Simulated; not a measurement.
# Al2Ag2Te4, r2SCAN: a self-consistent calculation at fixed positions

Program: an electronic-structure code (development build), plane waves with its own PAW datasets. The cell is strained, with displaced atoms. It was generated, and needn't be a real material.

## Input

Lengths are in Å, energies in eV and positions fractional. Keys for the starting density, mixing and convergence are left out.

```yaml
crystal:
  lattice:
    - [-0.075566, 6.38385, 0.019172]
    - [6.321291, -0.075566, 0.053888]
    - [3.072235, 3.13613, -5.847346]
  atoms:
    - { symbol: Al, position: [0.487522, 0.522535, 0.004793] }
    - { symbol: Al, position: [0.251572, 0.740985, 0.507447] }
    - { symbol: Ag, position: [0.002781, 0.02848, 0.997565] }
    - { symbol: Ag, position: [0.779641, 0.274277, 0.478173] }
    - { symbol: Te, position: [0.372905, 0.399239, 0.766542] }
    - { symbol: Te, position: [0.642011, 0.147737, 0.238621] }
    - { symbol: Te, position: [0.868372, 0.857615, 0.739809] }
    - { symbol: Te, position: [0.117576, 0.619189, 0.256702] }
kpoints:
  mp_grid: { grid: [3, 3, 3], shift: [0.5, 0.5, 0.0] }
magnetization:
  spin_polarized: false
scf:
  occupations: { method: fermi_dirac, width: 0.0172 }
  lower_state_search: "off"
hamiltonian:
  pseudopotentials: { kind: paw }
  xc: r2scan
basis:
  ecutwfc: 500
```

## Result

- Free energy: -44270.5916 eV per cell, -5533.8240 eV per atom (its zero depends on the PAW datasets)
- Energy extrapolated to zero smearing: -44270.5916 eV per cell
- Valence electrons: 108
- k-points at the start of the run: 14
- Spin: not polarised

Electrons near each atom are the smooth valence density's integral over a sphere (radii in Å: Al 1.40, Ag 1.40, Te 1.40). The spheres may overlap, only waves up to 11 Å⁻¹ are summed, and the values aren't ionic charges.

| Atom | Electrons |
|---|---|
| Al 1 | 2.11 |
| Al 2 | 1.93 |
| Ag 3 | 18.13 |
| Ag 4 | 18.24 |
| Te 5 | 14.29 |
| Te 6 | 14.22 |
| Te 7 | 14.25 |
| Te 8 | 14.32 |

Long-wave Fourier components of the smooth valence density, as the integral over the cell of the density times exp(-iG·r), in electrons:

| h k l | d, Å | Re | Im |
|---|---|---|---|
| 0 0 1 | 5.883 | 1.12 | -2.06 |
| 1 0 0 | 5.625 | 19.3 | 15.9 |
| 0 1 0 | 5.608 | 7.85 | -16.6 |
| 1 0 1 | 5.595 | 12.7 | -17.3 |
| 0 1 1 | 5.528 | 10.2 | 9.26 |
| 1 -1 0 | 4.545 | -0.36 | 4.06 |
| 1 1 1 | 4.438 | 0.52 | -1.13 |
| 1 -1 1 | 3.611 | 28.3 | 47.4 |
| 1 -1 -1 | 3.583 | 31.1 | -42.9 |
| 1 1 0 | 3.571 | 30.4 | 35.1 |
| 1 1 2 | 3.515 | 27.4 | -44.8 |
| 0 1 -1 | 3.358 | 19.4 | 8.32 |
| 1 0 -1 | 3.351 | 5.83 | -11.8 |
| 1 0 2 | 3.332 | 14.8 | 11.0 |

This state isn't known to be the ground state.
